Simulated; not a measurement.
# F4, Hartree-Fock: a self-consistent calculation at fixed positions

Program: an electronic-structure code (development build), plane waves with its own PAW datasets. The cell matches entry 1527921 of the Crystallography Open Database, at 1.049 times its volume per atom.

## Input

Lengths are in Å, energies in eV and positions fractional. Keys for the starting density, mixing and convergence are left out.

```yaml
crystal:
  lattice:
    - [2.794413, 1.666486, 0.0]
    - [2.794413, -1.666486, 0.0]
    - [0.0, 0.0, -7.397573]
  atoms:
    - { symbol: F, position: [0.602, 0.968, 0.9003] }
    - { symbol: F, position: [0.032, 0.398, 0.5997] }
    - { symbol: F, position: [0.398, 0.032, 0.0997] }
    - { symbol: F, position: [0.968, 0.602, 0.4003] }
kpoints:
  mp_grid: { grid: [4, 4, 2], shift: [0, 0, 0] }
magnetization:
  spin_polarized: false
scf:
  occupations: { method: fermi_dirac }
hamiltonian:
  pseudopotentials: { kind: paw }
  xc: hf
basis:
  ecutwfc: 420
```

## Result

The hybrid ran on the mesh above. Its free energy and density were then corrected to a 6×6×3 mesh, by adding the change that a PBE run showed between the two meshes.

- Free energy: -3183.8621 eV per cell, -795.9655 eV per atom (its zero depends on the PAW datasets)
- Valence electrons: 28
- k-points at the start of the run: 14
- Spin: not polarised

Electrons near each atom are the smooth valence density's integral over a sphere (radii in Å: F 0.96). The spheres may overlap, only waves up to 11 Å⁻¹ are summed, and the values aren't ionic charges.

| Atom | Electrons |
|---|---|
| F 1 | 6.45 |
| F 2 | 6.45 |
| F 3 | 6.45 |
| F 4 | 6.45 |

Long-wave Fourier components of the smooth valence density, as its integral over the cell times exp(-iG·r), in electrons:

| h k l | d, Å | Re | Im |
|---|---|---|---|
| 0 0 2 | 3.699 | 7.28 | 0.00 |
| 1 0 0 | 2.863 | 1.77 | 0.00 |
| 0 1 0 | 2.863 | 1.77 | 0.00 |
| 1 1 0 | 2.794 | -18.2 | 0.00 |
| 1 0 1 | 2.670 | -16.3 | 0.00 |
| 1 0 -1 | 2.670 | -11.8 | 0.00 |
| 0 1 1 | 2.670 | 16.3 | 0.00 |
| 0 1 -1 | 2.670 | 11.8 | 0.00 |
| 0 1 2 | 2.264 | -6.00 | 0.00 |
| 0 1 -2 | 2.264 | 7.19 | 0.00 |
| 1 0 2 | 2.264 | -6.00 | 0.00 |
| 1 0 -2 | 2.264 | 7.19 | 0.00 |
| 1 1 2 | 2.230 | -11.6 | 0.00 |
| 1 1 -2 | 2.230 | 2.22 | 0.00 |

This state isn't known to be the ground state.
